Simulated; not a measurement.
# Cs2Pd2Cl6, r2SCAN: a self-consistent calculation at fixed positions

Program: an electronic-structure code (development build), plane waves with its own PAW datasets. The cell is a known structure type with other elements put in, then strained and with its atoms displaced. It was generated, and needn't be a real material.

## Input

Lengths are in Å, energies in eV and positions fractional. Keys for the starting density, mixing and convergence are left out.

```yaml
crystal:
  lattice:
    - [7.084081, -0.056947, 0.050881]
    - [-3.591358, 6.174673, -0.014951]
    - [0.042175, 0.010039, 5.869923]
  atoms:
    - { symbol: Cs, position: [0.338096, 0.663097, 0.697313] }
    - { symbol: Cs, position: [0.688723, 0.346267, 0.208338] }
    - { symbol: Pd, position: [0.942831, 0.026733, 0.966681] }
    - { symbol: Pd, position: [0.027429, 0.044705, 0.503224] }
    - { symbol: Cl, position: [0.177471, 0.343763, 0.196538] }
    - { symbol: Cl, position: [0.831172, 0.134604, 0.747518] }
    - { symbol: Cl, position: [0.700344, 0.88161, 0.254695] }
    - { symbol: Cl, position: [0.833476, 0.723418, 0.756494] }
    - { symbol: Cl, position: [0.171991, 0.845849, 0.287473] }
    - { symbol: Cl, position: [0.310477, 0.137049, 0.753876] }
kpoints:
  mp_grid: { grid: [3, 3, 3], shift: [0.0, 0.0, 0.0] }
magnetization:
  spin_polarized: false
scf:
  occupations: { method: fermi_dirac, width: 0.0614 }
  lower_state_search: "off"
hamiltonian:
  pseudopotentials: { kind: paw }
  xc: r2scan
basis:
  ecutwfc: 500
```

## Result

- Free energy: -31852.9766 eV per cell, -3185.2977 eV per atom (its zero depends on the PAW datasets)
- Energy extrapolated to zero smearing: -31852.9253 eV per cell
- Valence electrons: 96
- k-points at the start of the run: 14
- Spin: not polarised

Electrons near each atom are the smooth valence density's integral over a sphere (radii in Å: Cs 1.40, Pd 1.40, Cl 1.28). The spheres may overlap, only waves up to 11 Å⁻¹ are summed, and the values aren't ionic charges.

| Atom | Electrons |
|---|---|
| Cs 1 | 6.70 |
| Cs 2 | 6.69 |
| Pd 3 | 18.12 |
| Pd 4 | 17.41 |
| Cl 5 | 6.27 |
| Cl 6 | 6.99 |
| Cl 7 | 6.37 |
| Cl 8 | 6.35 |
| Cl 9 | 6.23 |
| Cl 10 | 6.29 |

Long-wave Fourier components of the smooth valence density, as its integral over the cell times exp(-iG·r), in electrons:

| h k l | d, Å | Re | Im |
|---|---|---|---|
| 1 -1 0 | 6.180 | 31.1 | 11.9 |
| 0 1 0 | 6.146 | 35.1 | -5.89 |
| 1 0 0 | 6.095 | 31.9 | 3.08 |
| 0 0 1 | 5.869 | -0.12 | 3.84 |
| 1 -1 1 | 4.279 | -3.11 | 10.7 |
| 1 0 1 | 4.258 | -0.71 | 11.9 |
| 0 1 1 | 4.252 | -2.97 | 2.26 |
| 0 1 -1 | 4.237 | -0.26 | -8.47 |
| 1 -1 -1 | 4.233 | 2.00 | -0.78 |
| 1 0 -1 | 4.198 | -0.07 | 6.67 |
| 1 -2 0 | 3.571 | 22.2 | 11.8 |
| 2 -1 0 | 3.541 | 20.0 | 10.1 |
| 1 1 0 | 3.522 | 24.3 | -0.87 |
| 2 -2 0 | 3.090 | 3.65 | 13.3 |

This state isn't known to be the ground state.
